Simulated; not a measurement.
# O3RuLa, r2SCAN with spin-orbit coupling: a self-consistent calculation at fixed positions

Program: an electronic-structure code (development build), plane waves with its own PAW datasets. The cell is a known structure type with other elements put in, then strained and with its atoms displaced. It was generated, and needn't be a real material.

## Input

Lengths are in Å, energies in eV and positions fractional. Keys for the starting density, mixing and convergence are left out.

```yaml
crystal:
  lattice:
    - [3.82956, -0.000528, -0.001825]
    - [-0.000528, 3.82054, -0.00579]
    - [-0.001825, -0.00579, 3.830102]
  atoms:
    - { symbol: O, position: [0.482784, 0.500362, 0.012657] }
    - { symbol: O, position: [0.977528, 0.501925, 0.473966] }
    - { symbol: O, position: [0.471998, 0.986335, 0.517277] }
    - { symbol: Ru, position: [0.489489, 0.480932, 0.489475], spin: 2, spin_axis: [-0.00048, -0.00151, 1.0] }
    - { symbol: La, position: [0.996358, 0.999813, 0.991417] }
kpoints:
  mp_grid: { grid: [5, 5, 5], shift: [0.0, 0.5, 0.0] }
magnetization:
  noncollinear: true
  spin_orbit: true
scf:
  occupations: { method: fermi_dirac }
hamiltonian:
  pseudopotentials: { kind: paw_fr }
  xc: r2scan
basis:
  ecutwfc: 500
```

## Result

- Free energy: -13843.3023 eV per cell, -2768.6605 eV per atom (its zero depends on the PAW datasets)
- Energy extrapolated to zero smearing: -13843.2611 eV per cell
- Valence electrons: 45
- k-points at the start of the run: 125
- Spin: spinor wavefunctions
- Total spin moment of the cell: about (0.0, 0.0, 0.8) μB

Electrons near each atom are the smooth valence density's integral over a sphere (radii in Å: O 0.95, Ru 1.40, La 1.40). The spheres may overlap, only waves up to 11 Å⁻¹ are summed, and the values aren't ionic charges. The spin moments are the program's own, under a smooth weight round each atom that overlaps its neighbours', so an atom can show some of a neighbour's spin and they needn't add up to the total.

| Atom | Electrons | Spin moment (x, y, z), μB |
|---|---|---|
| O 1 | 5.89 | 0.00, 0.00, 0.13 |
| O 2 | 5.88 | 0.00, 0.00, 0.11 |
| O 3 | 5.87 | 0.00, 0.00, 0.13 |
| Ru 4 | 16.63 | 0.00, 0.00, 0.50 |
| La 5 | 8.17 | 0.00, 0.00, 0.00 |

Long-wave Fourier components of the smooth valence density, as the integral over the cell of the density times exp(-iG·r), in electrons:

| h k l | d, Å | Re | Im |
|---|---|---|---|
| 0 0 1 | 3.830 | -10.8 | -1.12 |
| 1 0 0 | 3.830 | -10.8 | -1.36 |
| 0 1 0 | 3.821 | -10.8 | -0.86 |
| 1 0 -1 | 2.709 | 7.70 | 0.40 |
| 0 1 -1 | 2.709 | 7.81 | -1.59 |
| 1 0 1 | 2.707 | 7.88 | 0.28 |
| 1 -1 0 | 2.705 | 7.80 | -0.97 |
| 1 1 0 | 2.704 | 7.78 | 0.50 |
| 0 1 1 | 2.701 | 7.56 | 2.88 |
| 1 1 -1 | 2.212 | 5.36 | 0.91 |
| 1 -1 1 | 2.211 | 5.43 | 1.21 |
| 1 -1 -1 | 2.208 | 5.53 | 2.09 |
| 1 1 1 | 2.206 | 5.62 | 0.07 |
| 0 0 2 | 1.915 | 14.8 | 0.67 |

This state isn't known to be the ground state.
